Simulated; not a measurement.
# Mo2Al2B2, HSE06: a self-consistent calculation at fixed positions

Program: an electronic-structure code (development build), plane waves with its own PAW datasets. The cell is strained, with displaced atoms. It was generated, and needn't be a real material.

## Input

Lengths are in Å, energies in eV and positions fractional. Keys for the starting density, mixing and convergence are left out.

```yaml
crystal:
  lattice:
    - [3.179078, -0.00704, -0.038301]
    - [1.604865, -7.156261, -0.11012]
    - [0.036989, -0.040356, -3.140587]
  atoms:
    - { symbol: Mo, position: [0.090097, 0.815696, 0.726666], spin: 2.0 }
    - { symbol: Mo, position: [0.976159, 0.178855, 0.260563], spin: 2.0 }
    - { symbol: Al, position: [0.325386, 0.408753, 0.724527] }
    - { symbol: Al, position: [0.723527, 0.589947, 0.241393] }
    - { symbol: B, position: [0.487822, 0.073016, 0.794227] }
    - { symbol: B, position: [0.500319, 0.924118, 0.293138] }
kpoints:
  mp_grid: { grid: [4, 2, 4], shift: [0, 0, 0] }
magnetization:
  spin_polarized: true
scf:
  occupations: { method: fermi_dirac, width: 0.1022 }
hamiltonian:
  pseudopotentials: { kind: paw }
  xc: hse06
basis:
  ecutwfc: 420
```

## Result

The hybrid ran on the mesh above. Its free energy and density were then corrected to a 6×3×6 mesh, by adding the change that a PBE run showed between the two meshes.

- Free energy: -11305.7603 eV per cell, -1884.2934 eV per atom (its zero depends on the PAW datasets)
- Valence electrons: 40
- k-points at the start of the run: 20
- Spin: collinear, with every site's spin moment under 0.01 μB

Electrons near each atom are the smooth valence density's integral over a sphere (radii in Å: Mo 1.40, Al 1.40, B 1.15). The spheres may overlap, only waves up to 11 Å⁻¹ are summed, and the values aren't ionic charges.

| Atom | Electrons |
|---|---|
| Mo 1 | 12.94 |
| Mo 2 | 12.95 |
| Al 3 | 2.50 |
| Al 4 | 2.51 |
| B 5 | 3.12 |
| B 6 | 3.21 |

Long-wave Fourier components of the smooth valence density, as the integral over the cell of the density times exp(-iG·r), in electrons:

| h k l | d, Å | Re | Im |
|---|---|---|---|
| 0 1 0 | 7.151 | 11.2 | 0.21 |
| 0 2 0 | 3.575 | -9.05 | -0.37 |
| 0 0 1 | 3.139 | -1.83 | -0.09 |
| 1 1 0 | 3.105 | 8.20 | -2.28 |
| 1 0 0 | 3.100 | 11.4 | -3.22 |
| 0 1 1 | 2.902 | -12.4 | -1.12 |
| 0 1 -1 | 2.848 | 11.0 | -0.60 |
| 1 2 0 | 2.649 | -5.59 | 0.67 |
| 1 -1 0 | 2.640 | -0.60 | -0.35 |
| 0 2 1 | 2.389 | -6.59 | -1.03 |
| 0 3 0 | 2.384 | -10.7 | -0.55 |
| 0 2 -1 | 2.330 | 7.86 | -0.49 |
| 1 1 1 | 2.240 | -8.67 | 1.40 |
| 1 0 1 | 2.225 | 2.50 | -0.42 |

This state isn't known to be the ground state.
